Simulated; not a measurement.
# RbN2F7Cr, r2SCAN +U: a self-consistent calculation at fixed positions

Program: an electronic-structure code (development build), plane waves with its own PAW datasets. The cell is a crystal's, with a point defect. It was generated, and needn't be a real material.

## Input

Lengths are in Å, energies in eV and positions fractional. Keys for the starting density, mixing and convergence are left out.

```yaml
crystal:
  lattice:
    - [6.143099, -0.075119, 0.028184]
    - [-0.048526, 4.000727, 0.042996]
    - [-2.623908, 0.091392, 5.783445]
  atoms:
    - { symbol: Rb, position: [0.504602, 0.499697, 0.001588] }
    - { symbol: "N", position: [0.19719, 0.978172, 0.311465] }
    - { symbol: "N", position: [0.788141, 0.024766, 0.673559] }
    - { symbol: F, position: [0.539452, 0.013667, 0.333519] }
    - { symbol: F, position: [0.486769, 0.993809, 0.675226] }
    - { symbol: F, position: [0.170457, 0.998284, 0.946289] }
    - { symbol: F, position: [0.839016, 0.980169, 0.048723] }
    - { symbol: F, position: [0.217821, 0.489512, 0.300854] }
    - { symbol: F, position: [0.807024, 0.538402, 0.716969] }
    - { symbol: F, position: [0.991544, 0.889651, 0.503375] }
    - { symbol: Cr, position: [0.975017, 0.468615, 0.569351] }
kpoints:
  mp_grid: { grid: [3, 5, 3], shift: [0.5, 0.0, 0.5] }
magnetization:
  spin_polarized: false
scf:
  occupations: { method: fermi_dirac }
  lower_state_search: "off"
hamiltonian:
  pseudopotentials: { kind: paw }
  xc: r2scan
  hubbard:
    projectors: all-electron-ortho-atomic
    sites: [{ species: Cr, l: d, u_eff: 1.86 }]
basis:
  ecutwfc: 500
```

## Result

- Free energy: -13076.8911 eV per cell, -1188.8083 eV per atom (its zero depends on the PAW datasets)
- Energy extrapolated to zero smearing: -13076.8029 eV per cell
- Valence electrons: 82
- k-points at the start of the run: 23
- Spin: not polarised

Electrons near each atom are the smooth valence density's integral over a sphere (radii in Å: Rb 1.40, N 1.02, F 0.96, Cr 1.40). The spheres may overlap, only waves up to 11 Å⁻¹ are summed, and the values aren't ionic charges.

| Atom | Electrons |
|---|---|
| Rb 1 | 7.49 |
| N 2 | 3.93 |
| N 3 | 4.11 |
| F 4 | 6.55 |
| F 5 | 6.55 |
| F 6 | 6.58 |
| F 7 | 6.55 |
| F 8 | 6.53 |
| F 9 | 6.74 |
| F 10 | 6.76 |
| Cr 11 | 14.14 |

Eigenvalues of the Hubbard occupation matrices (for one spin):

- Cr 11 3d: 0.08 0.10 0.23 0.78 0.96

Long-wave Fourier components of the smooth valence density, as its integral over the cell times exp(-iG·r), in electrons:

| h k l | d, Å | Re | Im |
|---|---|---|---|
| 0 0 1 | 5.794 | -11.0 | 5.47 |
| 1 0 0 | 5.606 | 11.1 | 3.11 |
| 1 0 -1 | 5.238 | 1.53 | -7.55 |
| 0 1 0 | 3.999 | 8.40 | 3.32 |
| 1 0 1 | 3.395 | -22.1 | 2.73 |
| 0 1 1 | 3.324 | 4.66 | -4.76 |
| 1 -1 0 | 3.277 | -6.02 | -3.06 |
| 0 1 -1 | 3.259 | 5.75 | 2.43 |
| 1 1 0 | 3.235 | -7.98 | 2.66 |
| 1 -1 -1 | 3.228 | 11.0 | 5.82 |
| 1 0 -2 | 3.152 | -1.68 | 8.59 |
| 1 1 -1 | 3.131 | 7.12 | 3.38 |
| 2 0 -1 | 3.061 | -4.67 | -7.12 |
| 0 0 2 | 2.897 | 5.12 | -5.95 |

This state isn't known to be the ground state.
